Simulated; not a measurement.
# MgBr, a composed functional: a self-consistent calculation at fixed positions

Program: an electronic-structure code (development build), plane waves with its own PAW datasets. The cell is a known structure type with other elements put in, at an estimated volume. It was generated, and needn't be a real material.

## Input

Lengths are in Å, energies in eV and positions fractional. Keys for the starting density, mixing and convergence are left out.

```yaml
crystal:
  lattice:
    - [0.0, 3.102887, 3.102887]
    - [3.102887, 0.0, 3.102887]
    - [3.102887, 3.102887, 0.0]
  atoms:
    - { symbol: Mg, position: [0.0, 0.0, 0.0] }
    - { symbol: Br, position: [0.5, 0.5, 0.5] }
kpoints:
  mp_grid: { grid: [5, 5, 5], shift: [0.0, 0.0, 0.0] }
magnetization:
  spin_polarized: false
scf:
  occupations: { method: fermi_dirac }
  lower_state_search: "off"
hamiltonian:
  pseudopotentials: { kind: paw }
  xc: { exchange: r2scan, correlation: pbe }
basis:
  ecutwfc: 500
```

## Result

- Free energy: -4719.7153 eV per cell, -2359.8576 eV per atom (its zero depends on the PAW datasets)
- Energy extrapolated to zero smearing: -4719.6815 eV per cell
- Valence electrons: 17
- k-points at the start of the run: 10
- Spin: not polarised

Electrons near each atom are the smooth valence density's integral over a sphere (radii in Å: Mg 1.40, Br 1.40). The spheres may overlap, only waves up to 11 Å⁻¹ are summed, and the values aren't ionic charges.

| Atom | Electrons |
|---|---|
| Mg 1 | 8.63 |
| Br 2 | 6.08 |

Long-wave Fourier components of the smooth valence density, as its integral over the cell times exp(-iG·r), in electrons:

| h k l | d, Å | Re | Im |
|---|---|---|---|
| 0 0 1 | 3.583 | 3.76 | 0.00 |
| 0 1 0 | 3.583 | 3.76 | 0.00 |
| 1 0 0 | 3.583 | 3.76 | 0.00 |
| 1 1 1 | 3.583 | 3.76 | 0.00 |
| 0 1 1 | 3.103 | 10.2 | 0.00 |
| 1 0 1 | 3.103 | 10.2 | 0.00 |
| 1 1 0 | 3.103 | 10.2 | 0.00 |
| 0 1 -1 | 2.194 | 7.25 | 0.00 |
| 1 0 -1 | 2.194 | 7.25 | 0.00 |
| 1 1 2 | 2.194 | 7.25 | 0.00 |
| 1 -1 0 | 2.194 | 7.25 | 0.00 |
| 1 2 1 | 2.194 | 7.25 | 0.00 |
| 2 1 1 | 2.194 | 7.25 | 0.00 |
| 0 1 2 | 1.871 | 5.10 | 0.00 |

This state isn't known to be the ground state.
